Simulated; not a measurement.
# F8H6K2, r2SCAN: a self-consistent calculation at fixed positions

Program: an electronic-structure code (development build), plane waves with its own PAW datasets. The cell matches entry 4124451 of the Crystallography Open Database, at 1.039 times its volume per atom.

## Input

Lengths are in Å, energies in eV and positions fractional. Keys for the starting density, mixing and convergence are left out.

```yaml
crystal:
  lattice:
    - [3.77645977, 2.18034092, 3.98946668]
    - [-3.77645977, 2.18034092, 3.98946668]
    - [0.0, -4.36068184, 3.98946668]
  atoms:
    - { symbol: F, position: [0.57195, 0.92805, 0.25] }
    - { symbol: F, position: [0.25, 0.57195, 0.92805] }
    - { symbol: F, position: [0.92805, 0.25, 0.57195] }
    - { symbol: F, position: [0.42805, 0.07195, 0.75] }
    - { symbol: F, position: [0.75, 0.42805, 0.07195] }
    - { symbol: F, position: [0.07195, 0.75, 0.42805] }
    - { symbol: H, position: [0.468, 0.032, 0.25] }
    - { symbol: H, position: [0.25, 0.468, 0.032] }
    - { symbol: H, position: [0.032, 0.25, 0.468] }
    - { symbol: H, position: [0.532, 0.968, 0.75] }
    - { symbol: H, position: [0.75, 0.532, 0.968] }
    - { symbol: H, position: [0.968, 0.75, 0.532] }
    - { symbol: F, position: [0.25, 0.25, 0.25] }
    - { symbol: F, position: [0.75, 0.75, 0.75] }
    - { symbol: K, position: [0.0, 0.0, 0.0] }
    - { symbol: K, position: [0.5, 0.5, 0.5] }
kpoints:
  mp_grid: { grid: [3, 3, 3], shift: [0.5, 0.5, 0.5] }
magnetization:
  spin_polarized: false
scf:
  occupations: { method: gaussian, width: 0.1627 }
  lower_state_search: "off"
hamiltonian:
  pseudopotentials: { kind: paw }
  xc: r2scan
basis:
  ecutwfc: 500
```

## Result

- Free energy: -9661.9205 eV per cell, -603.8700 eV per atom (its zero depends on the PAW datasets)
- Energy extrapolated to zero smearing: -9661.9205 eV per cell
- Valence electrons: 80
- k-points at the start of the run: 6
- Spin: not polarised

Electrons near each atom are the smooth valence density's integral over a sphere (radii in Å: F 0.96, H 0.66, K 1.40). The spheres may overlap, only waves up to 11 Å⁻¹ are summed, and the values aren't ionic charges.

| Atom | Electrons |
|---|---|
| F 1 | 6.98 |
| F 2 | 6.98 |
| F 3 | 6.98 |
| F 4 | 6.98 |
| F 5 | 6.98 |
| F 6 | 6.98 |
| H 7 | 1.81 |
| H 8 | 1.81 |
| H 9 | 1.81 |
| H 10 | 1.81 |
| H 11 | 1.81 |
| H 12 | 1.81 |
| F 13 | 6.74 |
| F 14 | 6.74 |
| K 15 | 7.81 |
| K 16 | 7.81 |

Long-wave Fourier components of the smooth valence density, as its integral over the cell times exp(-iG·r), in electrons:

| h k l | d, Å | Re | Im |
|---|---|---|---|
| 0 1 1 | 4.415 | -3.17 | 0.00 |
| 1 0 1 | 4.415 | -3.17 | 0.00 |
| 1 1 0 | 4.415 | -3.17 | 0.00 |
| 0 1 -1 | 3.776 | 5.66 | 0.00 |
| 1 0 -1 | 3.776 | 5.66 | 0.00 |
| 1 -1 0 | 3.776 | 5.66 | 0.00 |
| 0 0 2 | 2.870 | 2.26 | 0.00 |
| 0 2 0 | 2.870 | 2.26 | 0.00 |
| 2 0 0 | 2.870 | 2.26 | 0.00 |
| 0 1 2 | 2.743 | -28.5 | 0.00 |
| 0 2 1 | 2.743 | 28.5 | 0.00 |
| 1 0 2 | 2.743 | 28.5 | 0.00 |
| 1 2 0 | 2.743 | -28.5 | 0.00 |
| 2 0 1 | 2.743 | -28.5 | 0.00 |

This state isn't known to be the ground state.
